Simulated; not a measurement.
# Li2Cl8Gd2, PBEsol: a self-consistent calculation at fixed positions

Program: an electronic-structure code (development build), plane waves with its own PAW datasets. The cell matches entry 1535276 of the Crystallography Open Database, at 0.992 times its volume per atom.

## Input

Lengths are in Å, energies in eV and positions fractional. Keys for the starting density, mixing and convergence are left out.

```yaml
crystal:
  lattice:
    - [-3.22241656, 3.22241656, 6.56300004]
    - [3.22241656, -3.22241656, 6.56300004]
    - [3.22241656, 3.22241656, -6.56300004]
  atoms:
    - { symbol: Li, position: [0.375, 0.125, 0.25] }
    - { symbol: Li, position: [0.625, 0.875, 0.75] }
    - { symbol: Cl, position: [0.8758, 0.6733, 0.6385] }
    - { symbol: Cl, position: [0.1733, 0.0348, 0.7975] }
    - { symbol: Cl, position: [0.5348, 0.2373, 0.8615] }
    - { symbol: Cl, position: [0.7373, 0.3758, 0.7025] }
    - { symbol: Cl, position: [0.1242, 0.3267, 0.3615] }
    - { symbol: Cl, position: [0.8267, 0.9652, 0.2025] }
    - { symbol: Cl, position: [0.4652, 0.7627, 0.1385] }
    - { symbol: Cl, position: [0.2627, 0.6242, 0.2975] }
    - { symbol: Gd, position: [0.875, 0.625, 0.25] }
    - { symbol: Gd, position: [0.125, 0.375, 0.75] }
kpoints:
  mp_grid: { grid: [3, 3, 4], shift: [0.0, 0.0, 0.5] }
magnetization:
  spin_polarized: false
scf:
  occupations: { method: fermi_dirac }
  lower_state_search: "off"
hamiltonian:
  pseudopotentials: { kind: paw }
  xc: pbesol
basis:
  ecutwfc: 420
```

## Result

- Free energy: -27358.5825 eV per cell, -2279.8819 eV per atom (its zero depends on the PAW datasets)
- Energy extrapolated to zero smearing: -27357.6564 eV per cell
- Valence electrons: 98
- k-points at the start of the run: 18
- Spin: not polarised

Electrons near each atom are the smooth valence density's integral over a sphere (radii in Å: Li 1.40, Cl 1.28, Gd 1.40). The spheres may overlap, only waves up to 11 Å⁻¹ are summed, and the values aren't ionic charges.

| Atom | Electrons |
|---|---|
| Li 1 | 2.84 |
| Li 2 | 2.84 |
| Cl 3 | 6.22 |
| Cl 4 | 6.22 |
| Cl 5 | 6.22 |
| Cl 6 | 6.22 |
| Cl 7 | 6.22 |
| Cl 8 | 6.22 |
| Cl 9 | 6.22 |
| Cl 10 | 6.22 |
| Gd 11 | 15.68 |
| Gd 12 | 15.68 |

Long-wave Fourier components of the smooth valence density, as the integral over the cell of the density times exp(-iG·r), in electrons:

| h k l | d, Å | Re | Im |
|---|---|---|---|
| 0 1 0 | 5.785 | -19.1 | 0.00 |
| 0 1 -1 | 5.785 | -19.1 | 0.00 |
| 1 0 0 | 5.785 | 19.1 | 0.00 |
| 1 0 -1 | 5.785 | -19.1 | 0.00 |
| 0 2 -1 | 3.743 | 26.6 | 0.00 |
| 1 1 0 | 3.743 | -26.6 | 0.00 |
| 1 1 -2 | 3.743 | 26.6 | 0.00 |
| 2 0 -1 | 3.743 | -26.6 | 0.00 |
| 1 2 -2 | 3.620 | -5.47 | 0.00 |
| 1 2 -1 | 3.620 | 5.47 | 0.00 |
| 2 1 -2 | 3.620 | 5.47 | 0.00 |
| 2 1 -1 | 3.620 | 5.47 | 0.00 |
| 2 2 -2 | 3.281 | -12.6 | 0.00 |
| 1 -1 1 | 3.222 | -3.31 | 0.00 |

This state isn't known to be the ground state. Spin polarisation was switched off, and a magnetic state may lie much lower.
